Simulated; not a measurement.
# Na2Nb2O8, BLYP: a self-consistent calculation at fixed positions

Program: an electronic-structure code (development build), plane waves with its own PAW datasets. The cell is a known structure type with other elements put in, at an estimated volume. It was generated, and needn't be a real material.

## Input

Lengths are in Å, energies in eV and positions fractional. Keys for the starting density, mixing and convergence are left out.

```yaml
crystal:
  lattice:
    - [5.310248, 0.0, 0.0]
    - [0.0, 5.964455, 0.0]
    - [-0.00517, 0.0, 4.932616]
  atoms:
    - { symbol: Na, position: [0.25, 0.6687, 0.5] }
    - { symbol: Na, position: [0.75, 0.3313, 0.5] }
    - { symbol: Nb, position: [0.25, 0.1824, 0.0] }
    - { symbol: Nb, position: [0.75, 0.8176, 0.0] }
    - { symbol: O, position: [0.919, 0.116, 0.767] }
    - { symbol: O, position: [0.581, 0.116, 0.233] }
    - { symbol: O, position: [0.081, 0.884, 0.233] }
    - { symbol: O, position: [0.419, 0.884, 0.767] }
    - { symbol: O, position: [0.418, 0.384, 0.738] }
    - { symbol: O, position: [0.082, 0.384, 0.262] }
    - { symbol: O, position: [0.582, 0.616, 0.262] }
    - { symbol: O, position: [0.918, 0.616, 0.738] }
kpoints:
  mp_grid: { grid: [4, 3, 4], shift: [0.0, 0.0, 0.0] }
magnetization:
  spin_polarized: false
scf:
  occupations: { method: tetrahedron }
  lower_state_search: "off"
hamiltonian:
  pseudopotentials: { kind: paw }
  xc: blyp
basis:
  ecutwfc: 420
```

## Result

- Free energy: -16661.9370 eV per cell, -1388.4948 eV per atom (its zero depends on the PAW datasets)
- Valence electrons: 92
- k-points at the start of the run: 20
- Spin: not polarised

Electrons near each atom are the smooth valence density's integral over a sphere (radii in Å: Na 1.40, Nb 1.40, O 0.95). The spheres may overlap, only waves up to 11 Å⁻¹ are summed, and the values aren't ionic charges.

| Atom | Electrons |
|---|---|
| Na 1 | 8.99 |
| Na 2 | 8.99 |
| Nb 3 | 11.33 |
| Nb 4 | 11.33 |
| O 5 | 5.51 |
| O 6 | 5.51 |
| O 7 | 5.51 |
| O 8 | 5.51 |
| O 9 | 5.51 |
| O 10 | 5.51 |
| O 11 | 5.51 |
| O 12 | 5.51 |

Long-wave Fourier components of the smooth valence density, as its integral over the cell times exp(-iG·r), in electrons:

| h k l | d, Å | Re | Im |
|---|---|---|---|
| 0 1 0 | 5.965 | 0.64 | 0.00 |
| 0 0 1 | 4.933 | 4.13 | 0.00 |
| 1 1 0 | 3.966 | -2.42 | 0.00 |
| 1 -1 0 | 3.966 | 2.42 | 0.00 |
| 0 1 1 | 3.801 | 16.5 | 0.00 |
| 0 1 -1 | 3.801 | 16.5 | 0.00 |
| 1 1 -1 | 3.092 | -23.2 | 0.00 |
| 1 -1 -1 | 3.092 | 23.2 | 0.00 |
| 1 1 1 | 3.090 | -23.2 | 0.00 |
| 1 -1 1 | 3.090 | 23.2 | 0.00 |
| 0 2 0 | 2.982 | -11.7 | 0.00 |
| 2 0 0 | 2.655 | -7.34 | 0.00 |
| 1 2 0 | 2.600 | -3.61 | 0.00 |
| 1 -2 0 | 2.600 | 3.61 | 0.00 |

This state isn't known to be the ground state.
